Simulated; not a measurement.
# LaCuFe3, r2SCANh: a self-consistent calculation at fixed positions

Program: an electronic-structure code (development build), plane waves with its own PAW datasets. The cell is a known structure type with other elements put in, then strained and with its atoms displaced. It was generated, and needn't be a real material.

## Input

Lengths are in Å, energies in eV and positions fractional. Keys for the starting density, mixing and convergence are left out.

```yaml
crystal:
  lattice:
    - [-0.06657, 4.020757, 0.050402]
    - [3.996227, -0.06657, 0.051696]
    - [1.900417, 1.914295, -4.806026]
  atoms:
    - { symbol: La, position: [0.107661, 0.234991, 0.669575] }
    - { symbol: Cu, position: [0.540879, 0.490101, 0.989671] }
    - { symbol: Fe, position: [0.946256, 0.393949, 0.220338] }
    - { symbol: Fe, position: [0.338848, 0.931193, 0.19172] }
    - { symbol: Fe, position: [0.754259, 0.775151, 0.463402] }
kpoints:
  mp_grid: { grid: [3, 3, 3], shift: [0, 0, 0] }
magnetization:
  spin_polarized: false
scf:
  occupations: { method: fermi_dirac }
hamiltonian:
  pseudopotentials: { kind: paw }
  xc: r2scanh
basis:
  ecutwfc: 500
```

## Result

The hybrid ran on the mesh above. Its free energy and density were then corrected to a 5×5×4 mesh, by adding the change that an r2SCAN run showed between the two meshes.

- Free energy: -26342.8284 eV per cell, -5268.5657 eV per atom (its zero depends on the PAW datasets)
- Valence electrons: 78
- k-points at the start of the run: 14
- Spin: not polarised

Electrons near each atom are the smooth valence density's integral over a sphere (radii in Å: La 1.40, Cu 1.40, Fe 1.40). The spheres may overlap, only waves up to 11 Å⁻¹ are summed, and the values aren't ionic charges.

| Atom | Electrons |
|---|---|
| La 1 | 8.36 |
| Cu 2 | 19.14 |
| Fe 3 | 16.06 |
| Fe 4 | 16.07 |
| Fe 5 | 16.00 |

Long-wave Fourier components of the smooth valence density, as its integral over the cell times exp(-iG·r), in electrons:

| h k l | d, Å | Re | Im |
|---|---|---|---|
| 0 0 1 | 4.855 | 7.43 | -22.6 |
| 1 0 0 | 3.747 | -5.36 | 6.75 |
| 0 1 0 | 3.729 | -11.8 | 3.56 |
| 1 0 1 | 3.679 | -18.3 | -12.7 |
| 0 1 1 | 3.659 | -10.8 | -12.1 |
| 1 -1 0 | 2.881 | 7.34 | -2.93 |
| 1 1 1 | 2.786 | 7.59 | -0.13 |
| 1 0 -1 | 2.553 | -13.4 | -4.85 |
| 0 1 -1 | 2.548 | -15.8 | -7.17 |
| 1 0 2 | 2.489 | -29.3 | 13.4 |
| 0 1 2 | 2.482 | -17.3 | 7.75 |
| 1 -1 1 | 2.478 | -5.93 | 9.77 |
| 1 -1 -1 | 2.477 | 0.20 | -25.1 |
| 1 1 0 | 2.456 | -5.01 | -21.3 |

This state isn't known to be the ground state.
